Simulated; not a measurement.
# H6Yb2K2, PBE: a self-consistent calculation at fixed positions

Program: an electronic-structure code (development build), plane waves with its own PAW datasets. The cell is a known structure type with other elements put in, at an estimated volume. It was generated, and needn't be a real material.

## Input

Lengths are in Å, energies in eV and positions fractional. Keys for the starting density, mixing and convergence are left out.

```yaml
crystal:
  lattice:
    - [4.1724495, 4.1724495, 0.0]
    - [4.1724495, -4.1724495, 0.0]
    - [0.0, 0.0, 4.1724495]
  atoms:
    - { symbol: H, position: [0.25, 0.75, 0.5] }
    - { symbol: H, position: [0.75, 0.25, 0.5] }
    - { symbol: H, position: [0.25, 0.25, 0.5] }
    - { symbol: H, position: [0.75, 0.75, 0.5] }
    - { symbol: H, position: [0.0, 0.5, 0.0] }
    - { symbol: H, position: [0.5, 0.0, 0.0] }
    - { symbol: Yb, position: [0.0, 0.5, 0.5] }
    - { symbol: Yb, position: [0.5, 0.0, 0.5] }
    - { symbol: K, position: [0.0, 0.0, 0.0] }
    - { symbol: K, position: [0.5, 0.5, 0.0] }
kpoints:
  mp_grid: { grid: [3, 3, 4], shift: [0.0, 0.0, 0.0] }
magnetization:
  spin_polarized: true
scf:
  occupations: { method: fermi_dirac }
hamiltonian:
  pseudopotentials: { kind: paw }
  xc: pbe
basis:
  ecutwfc: 420
```

## Result

- Free energy: -30763.6903 eV per cell, -3076.3690 eV per atom (its zero depends on the PAW datasets)
- Energy extrapolated to zero smearing: -30763.5965 eV per cell
- Valence electrons: 72
- k-points at the start of the run: 9
- Spin: collinear, with every site's spin moment under 0.01 μB

Electrons near each atom are the smooth valence density's integral over a sphere (radii in Å: H 0.66, Yb 1.40, K 1.40). The spheres may overlap, only waves up to 11 Å⁻¹ are summed, and the values aren't ionic charges.

| Atom | Electrons |
|---|---|
| H 1 | 0.69 |
| H 2 | 0.69 |
| H 3 | 0.69 |
| H 4 | 0.69 |
| H 5 | 0.69 |
| H 6 | 0.69 |
| Yb 7 | 22.19 |
| Yb 8 | 22.19 |
| K 9 | 7.86 |
| K 10 | 7.86 |

Long-wave Fourier components of the smooth valence density, as its integral over the cell times exp(-iG·r), in electrons:

| h k l | d, Å | Re | Im |
|---|---|---|---|
| 0 0 1 | 4.172 | -27.6 | 0.00 |
| 1 1 0 | 4.172 | -27.6 | 0.00 |
| 1 -1 0 | 4.172 | -27.6 | 0.00 |
| 0 2 0 | 2.950 | 40.9 | 0.00 |
| 1 1 1 | 2.950 | 40.9 | 0.00 |
| 1 1 -1 | 2.950 | 40.9 | 0.00 |
| 1 -1 1 | 2.950 | 40.9 | 0.00 |
| 1 -1 -1 | 2.950 | 40.9 | 0.00 |
| 2 0 0 | 2.950 | 40.9 | 0.00 |
| 0 2 1 | 2.409 | -16.5 | 0.00 |
| 0 2 -1 | 2.409 | -16.5 | 0.00 |
| 2 0 1 | 2.409 | -16.5 | 0.00 |
| 2 0 -1 | 2.409 | -16.5 | 0.00 |
| 0 0 2 | 2.086 | 34.8 | 0.00 |

This state isn't known to be the ground state.
